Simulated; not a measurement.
# Cd3P6Cl2, r2SCAN: a self-consistent calculation at fixed positions

Program: an electronic-structure code (development build), plane waves with its own PAW datasets. The cell is a crystal's, with a point defect. It was generated, and needn't be a real material.

## Input

Lengths are in Å, energies in eV and positions fractional. Keys for the starting density, mixing and convergence are left out.

```yaml
crystal:
  lattice:
    - [4.073106, 4.632132, 0.02444]
    - [4.150676, -4.700938, -0.018946]
    - [1.455619, -0.048055, -7.529348]
  atoms:
    - { symbol: Cd, position: [0.158759, 0.838452, 0.008419] }
    - { symbol: Cd, position: [0.64636, 0.310308, 0.914644] }
    - { symbol: Cd, position: [0.341765, 0.641241, 0.438856] }
    - { symbol: P, position: [0.177876, 0.071688, 0.679791] }
    - { symbol: P, position: [0.069019, 0.173176, 0.18329] }
    - { symbol: P, position: [0.042753, 0.420486, 0.972497] }
    - { symbol: P, position: [0.443946, 0.019084, 0.463954] }
    - { symbol: P, position: [0.405706, 0.318871, 0.245056] }
    - { symbol: P, position: [0.326709, 0.392478, 0.751197] }
    - { symbol: Cl, position: [0.593768, 0.887216, 0.99419] }
    - { symbol: Cl, position: [0.897652, 0.593969, 0.485026] }
kpoints:
  mp_grid: { grid: [3, 3, 3], shift: [0.5, 0.5, 0.5] }
magnetization:
  spin_polarized: false
scf:
  occupations: { method: gaussian, width: 0.011 }
  lower_state_search: "off"
hamiltonian:
  pseudopotentials: { kind: paw }
  xc: r2scan
basis:
  ecutwfc: 500
```

## Result

- Free energy: -31528.8912 eV per cell, -2866.2628 eV per atom (its zero depends on the PAW datasets)
- Energy extrapolated to zero smearing: -31528.8910 eV per cell
- Valence electrons: 104
- k-points at the start of the run: 14
- Spin: not polarised

Electrons near each atom are the smooth valence density's integral over a sphere (radii in Å: Cd 1.40, P 1.39, Cl 1.28). The spheres may overlap, only waves up to 11 Å⁻¹ are summed, and the values aren't ionic charges.

| Atom | Electrons |
|---|---|
| Cd 1 | 18.61 |
| Cd 2 | 18.69 |
| Cd 3 | 18.72 |
| P 4 | 4.37 |
| P 5 | 4.55 |
| P 6 | 4.69 |
| P 7 | 4.43 |
| P 8 | 4.39 |
| P 9 | 4.55 |
| Cl 10 | 6.21 |
| Cl 11 | 6.15 |

Long-wave Fourier components of the smooth valence density, as its integral over the cell times exp(-iG·r), in electrons:

| h k l | d, Å | Re | Im |
|---|---|---|---|
| 0 0 1 | 7.530 | 17.2 | 0.88 |
| 0 1 0 | 6.151 | -7.87 | 6.33 |
| 1 0 0 | 6.062 | -10.6 | -21.6 |
| 0 1 1 | 5.158 | 27.1 | -13.3 |
| 1 0 1 | 5.071 | -3.54 | 9.29 |
| 1 -1 0 | 4.666 | -18.3 | -13.0 |
| 0 1 -1 | 4.447 | 3.58 | -12.0 |
| 1 0 -1 | 4.437 | 16.3 | 12.5 |
| 1 1 0 | 4.037 | 30.4 | 4.01 |
| 1 -1 -1 | 3.983 | -19.3 | -24.4 |
| 1 -1 1 | 3.950 | 2.70 | -27.4 |
| 1 1 1 | 3.876 | 12.3 | 3.29 |
| 0 0 2 | 3.765 | 38.9 | 21.6 |
| 0 1 2 | 3.450 | 1.90 | 8.71 |

This state isn't known to be the ground state.
